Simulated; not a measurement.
# CdTiO3, a composed functional: a self-consistent calculation at fixed positions

Program: an electronic-structure code (development build), plane waves with its own PAW datasets. The cell matches entry 1010902 of the Crystallography Open Database, at 1.000 times its volume per atom.

## Input

Lengths are in Å, energies in eV and positions fractional. Keys for the starting density, mixing and convergence are left out.

```yaml
crystal:
  lattice:
    - [3.749456, 0.0, 0.0]
    - [0.0, 3.749456, 0.0]
    - [0.0, 0.0, 3.749456]
  atoms:
    - { symbol: Cd, position: [0.0, 0.0, 0.0] }
    - { symbol: Ti, position: [0.5, 0.5, 0.5] }
    - { symbol: O, position: [0.0, 0.0, 0.5] }
    - { symbol: O, position: [0.5, 0.0, 0.0] }
    - { symbol: O, position: [0.0, 0.5, 0.0] }
kpoints:
  mp_grid: { grid: [3, 3, 3], shift: [0, 0, 0] }
magnetization:
  spin_polarized: false
scf:
  occupations: { method: fermi_dirac }
hamiltonian:
  pseudopotentials: { kind: paw }
  xc:
    exchange: pbe
    correlation: pbe
    exx: { coeff: 0.39, omega: 0.142 }
basis:
  ecutwfc: 420
```

## Result

The hybrid ran on the mesh above. Its free energy and density were then corrected to a 5×5×5 mesh, by adding the change that a PBE run showed between the two meshes.

- Free energy: -12450.1078 eV per cell, -2490.0216 eV per atom (its zero depends on the PAW datasets)
- Valence electrons: 50
- k-points at the start of the run: 4
- Spin: not polarised

Electrons near each atom are the smooth valence density's integral over a sphere (radii in Å: Cd 1.40, Ti 1.40, O 0.95). The spheres may overlap, only waves up to 11 Å⁻¹ are summed, and the values aren't ionic charges.

| Atom | Electrons |
|---|---|
| Cd 1 | 20.93 |
| Ti 2 | 10.10 |
| O 3 | 5.84 |
| O 4 | 5.84 |
| O 5 | 5.84 |

Long-wave Fourier components of the smooth valence density, as the integral over the cell of the density times exp(-iG·r), in electrons:

| h k l | d, Å | Re | Im |
|---|---|---|---|
| 0 0 1 | 3.749 | 12.0 | 0.00 |
| 0 1 0 | 3.749 | 12.0 | 0.00 |
| 1 0 0 | 3.749 | 12.0 | 0.00 |
| 0 1 1 | 2.651 | 14.5 | 0.00 |
| 0 1 -1 | 2.651 | 14.5 | 0.00 |
| 1 0 1 | 2.651 | 14.5 | 0.00 |
| 1 0 -1 | 2.651 | 14.5 | 0.00 |
| 1 1 0 | 2.651 | 14.5 | 0.00 |
| 1 -1 0 | 2.651 | 14.5 | 0.00 |
| 1 1 1 | 2.165 | -5.19 | 0.00 |
| 1 1 -1 | 2.165 | -5.19 | 0.00 |
| 1 -1 1 | 2.165 | -5.19 | 0.00 |
| 1 -1 -1 | 2.165 | -5.19 | 0.00 |
| 0 0 2 | 1.875 | 21.4 | 0.00 |

A later search on this cell and these settings reached a state 280 meV per atom lower, so the state above isn't the ground state.
